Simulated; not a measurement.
# Br4Os, a composed functional: a self-consistent calculation at fixed positions

Program: an electronic-structure code (development build), plane waves with its own PAW datasets. The cell is a known structure type with other elements put in, at an estimated volume. It was generated, and needn't be a real material.

## Input

Lengths are in Å, energies in eV and positions fractional. Keys for the starting density, mixing and convergence are left out.

```yaml
crystal:
  lattice:
    - [4.198872, 4.409107, 0.0]
    - [4.198872, -4.409107, 0.0]
    - [0.0, 0.0, -3.770459]
  atoms:
    - { symbol: Br, position: [0.1894, 0.8106, 0.5] }
    - { symbol: Br, position: [0.8106, 0.1894, 0.5] }
    - { symbol: Os, position: [0.0, 0.0, 0.0] }
    - { symbol: Br, position: [0.2852, 0.2852, 0.0] }
    - { symbol: Br, position: [0.7148, 0.7148, 0.0] }
kpoints:
  mp_grid: { grid: [3, 3, 5], shift: [0.5, 0.5, 0.0] }
magnetization:
  spin_polarized: false
scf:
  occupations: { method: fermi_dirac }
  lower_state_search: "off"
hamiltonian:
  pseudopotentials: { kind: paw }
  xc: { exchange: r2scan, correlation: pbesol }
basis:
  ecutwfc: 500
```

## Result

- Free energy: -22607.8956 eV per cell, -4521.5791 eV per atom (its zero depends on the PAW datasets)
- Energy extrapolated to zero smearing: -22607.8006 eV per cell
- Valence electrons: 44
- k-points at the start of the run: 12
- Spin: not polarised

Electrons near each atom are the smooth valence density's integral over a sphere (radii in Å: Br 1.40, Os 1.40). The spheres may overlap, only waves up to 11 Å⁻¹ are summed, and the values aren't ionic charges.

| Atom | Electrons |
|---|---|
| Br 1 | 6.18 |
| Br 2 | 6.18 |
| Os 3 | 14.80 |
| Br 4 | 6.14 |
| Br 5 | 6.14 |

Long-wave Fourier components of the smooth valence density, as its integral over the cell times exp(-iG·r), in electrons:

| h k l | d, Å | Re | Im |
|---|---|---|---|
| 0 1 0 | 6.081 | 15.3 | 0.00 |
| 1 0 0 | 6.081 | 15.3 | 0.00 |
| 1 -1 0 | 4.409 | 14.5 | 0.00 |
| 1 1 0 | 4.199 | 12.2 | 0.00 |
| 0 0 1 | 3.771 | 10.8 | 0.00 |
| 0 1 1 | 3.204 | 5.87 | 0.00 |
| 0 1 -1 | 3.204 | 5.87 | 0.00 |
| 1 0 1 | 3.204 | 5.87 | 0.00 |
| 1 0 -1 | 3.204 | 5.87 | 0.00 |
| 0 2 0 | 3.041 | -0.25 | 0.00 |
| 2 0 0 | 3.041 | -0.25 | 0.00 |
| 1 -1 1 | 2.866 | 17.5 | 0.00 |
| 1 -1 -1 | 2.866 | 17.5 | 0.00 |
| 1 1 1 | 2.805 | -1.08 | 0.00 |

This state isn't known to be the ground state.
